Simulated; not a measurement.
# Zr2Cu3S2O2, r2SCAN +U: a self-consistent calculation at fixed positions

Program: an electronic-structure code (development build), plane waves with its own PAW datasets. The cell is a slab in vacuum. It was generated, and needn't be a real material.

## Input

Lengths are in Å, energies in eV and positions fractional. Keys for the starting density, mixing and convergence are left out.

```yaml
crystal:
  lattice:
    - [9.302594, 0.0, 0.0]
    - [-0.739117, 3.724866, 0.0]
    - [0.0, 0.0, 19.83229245]
  atoms:
    - { symbol: Zr, position: [0.2562, 0.59528, 0.54719012], spin: 0.6 }
    - { symbol: Zr, position: [0.8833, 0.481205, 0.57140608], spin: 0.6 }
    - { symbol: Cu, position: [0.020348, 0.015092, 0.46923102], spin: -3.95 }
    - { symbol: S, position: [0.367274, 0.166233, 0.43745676], spin: 0.6 }
    - { symbol: S, position: [0.686209, 0.840094, 0.49580872], spin: 0.6 }
    - { symbol: Cu, position: [0.512159, 0.755284, 0.42859392], spin: -3.95 }
    - { symbol: Cu, position: [0.547454, 0.279083, 0.51717329], spin: -3.95 }
    - { symbol: O, position: [0.044858, 0.516705, 0.46605871], spin: 0.6 }
    - { symbol: O, position: [0.07448, 0.01978, 0.55788105], spin: 0.6 }
kpoints:
  mp_grid: { grid: [2, 5, 1], shift: [0.0, 0.0, 0.0] }
magnetization:
  spin_polarized: true
scf:
  occupations: { method: fermi_dirac }
  lower_state_search: "off"
hamiltonian:
  pseudopotentials: { kind: paw }
  xc: r2scan
  hubbard:
    projectors: atomic
    sites: [{ species: Cu, l: d, u: 5.59, j: 0.94 }]
efield:
  axis: 3
  dipole_correction: true
basis:
  ecutwfc: 500
```

## Result

- Free energy: -31228.3996 eV per cell, -3469.8222 eV per atom (its zero depends on the PAW datasets)
- Valence electrons: 105
- Spin: collinear
- Total spin moment of the cell: about 3.0 μB

Electrons near each atom are the smooth valence density's integral over a sphere (radii in Å: Zr 1.40, Cu 1.40, S 1.32, O 0.95). The spheres may overlap, only waves up to 11 Å⁻¹ are summed, and the values aren't ionic charges. The spin moments are the program's own, from other spheres that don't overlap.

| Atom | Electrons | Spin moment, μB |
|---|---|---|
| Zr 1 | 9.60 | 0.67 |
| Zr 2 | 9.67 | 0.72 |
| Cu 3 | 19.21 | -0.26 |
| S 4 | 5.36 | 0.01 |
| S 5 | 5.51 | 0.01 |
| Cu 6 | 18.89 | -0.01 |
| Cu 7 | 18.76 | 0.01 |
| O 8 | 5.61 | -0.12 |
| O 9 | 5.62 | -0.10 |

Long-wave Fourier components of the smooth valence density, as its integral over the cell times exp(-iG·r), in electrons:

| h k l | d, Å | Re | Im |
|---|---|---|---|
| 0 0 1 | 19.832 | -98.8 | -2.86 |
| 0 0 2 | 9.916 | 81.9 | 5.56 |
| 1 0 0 | 9.125 | -4.95 | -2.43 |
| 1 0 1 | 8.289 | 3.12 | 10.1 |
| 1 0 -1 | 8.289 | 5.62 | -5.72 |
| 1 0 2 | 6.715 | -0.75 | -14.3 |
| 1 0 -2 | 6.715 | -4.74 | 11.3 |
| 0 0 3 | 6.611 | -58.5 | -7.61 |
| 1 0 3 | 5.353 | -1.55 | 13.2 |
| 1 0 -3 | 5.353 | 2.50 | -12.2 |
| 0 0 4 | 4.958 | 34.0 | 8.40 |
| 2 0 0 | 4.562 | 43.5 | -13.3 |
| 2 0 1 | 4.446 | -43.5 | 3.53 |
| 2 0 -1 | 4.446 | -39.2 | 23.9 |

This state isn't known to be the ground state.
